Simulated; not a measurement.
# ZrK2B2O6, PBE: a self-consistent calculation at fixed positions

Program: an electronic-structure code (development build), plane waves with its own PAW datasets. The cell matches entry 4331426 of the Crystallography Open Database, at 1.033 times its volume per atom.

## Input

Lengths are in Å, energies in eV and positions fractional. Keys for the starting density, mixing and convergence are left out.

```yaml
crystal:
  lattice:
    - [2.670211, 4.624939, 0.0]
    - [-2.670211, 4.624939, 0.0]
    - [0.0, -3.083293, 5.9028]
  atoms:
    - { symbol: Zr, position: [0.0, 0.0, 0.0] }
    - { symbol: K, position: [0.20963, 0.20963, 0.62889] }
    - { symbol: K, position: [0.79037, 0.79037, 0.37111] }
    - { symbol: B, position: [0.4033, 0.4034, 0.21] }
    - { symbol: B, position: [0.5967, 0.5966, 0.79] }
    - { symbol: O, position: [0.25359, 0.25359, 0.21267] }
    - { symbol: O, position: [0.70549, 0.25359, 0.21267] }
    - { symbol: O, position: [0.25359, 0.70549, 0.21267] }
    - { symbol: O, position: [0.29451, 0.74641, 0.78733] }
    - { symbol: O, position: [0.74641, 0.74641, 0.78733] }
    - { symbol: O, position: [0.74641, 0.29451, 0.78733] }
kpoints:
  mp_grid: { grid: [4, 4, 3], shift: [0.5, 0.5, 0.5] }
magnetization:
  spin_polarized: false
scf:
  occupations: { method: fermi_dirac }
  lower_state_search: "off"
hamiltonian:
  pseudopotentials: { kind: paw }
  xc: pbe
basis:
  ecutwfc: 420
```

## Result

- Free energy: -10989.8703 eV per cell, -999.0791 eV per atom (its zero depends on the PAW datasets)
- Energy extrapolated to zero smearing: -10989.8703 eV per cell
- Valence electrons: 72
- k-points at the start of the run: 24
- Spin: not polarised

Electrons near each atom are the smooth valence density's integral over a sphere (radii in Å: Zr 1.40, K 1.40, B 1.15, O 0.95). The spheres may overlap, only waves up to 11 Å⁻¹ are summed, and the values aren't ionic charges.

| Atom | Electrons |
|---|---|
| Zr 1 | 10.26 |
| K 2 | 7.86 |
| K 3 | 7.86 |
| B 4 | 5.10 |
| B 5 | 5.10 |
| O 6 | 5.87 |
| O 7 | 5.87 |
| O 8 | 5.87 |
| O 9 | 5.87 |
| O 10 | 5.87 |
| O 11 | 5.87 |

Long-wave Fourier components of the smooth valence density, as its integral over the cell times exp(-iG·r), in electrons:

| h k l | d, Å | Re | Im |
|---|---|---|---|
| 0 0 1 | 5.903 | 8.26 | 0.00 |
| 0 1 0 | 4.475 | 5.04 | 0.00 |
| 1 0 0 | 4.475 | 5.04 | 0.00 |
| 1 1 -1 | 4.475 | 5.04 | 0.00 |
| 0 1 -1 | 4.099 | 7.62 | 0.00 |
| 1 0 -1 | 4.099 | 7.62 | 0.00 |
| 1 1 0 | 4.099 | 7.62 | 0.00 |
| 0 1 1 | 3.198 | -0.30 | 0.00 |
| 1 0 1 | 3.198 | -0.30 | 0.00 |
| 1 1 -2 | 3.198 | -0.30 | 0.00 |
| 0 0 2 | 2.951 | -20.9 | 0.00 |
| 0 1 -2 | 2.812 | 23.2 | 0.00 |
| 1 1 1 | 2.812 | 23.2 | 0.00 |
| 1 0 -2 | 2.812 | 23.2 | 0.00 |

This state isn't known to be the ground state.
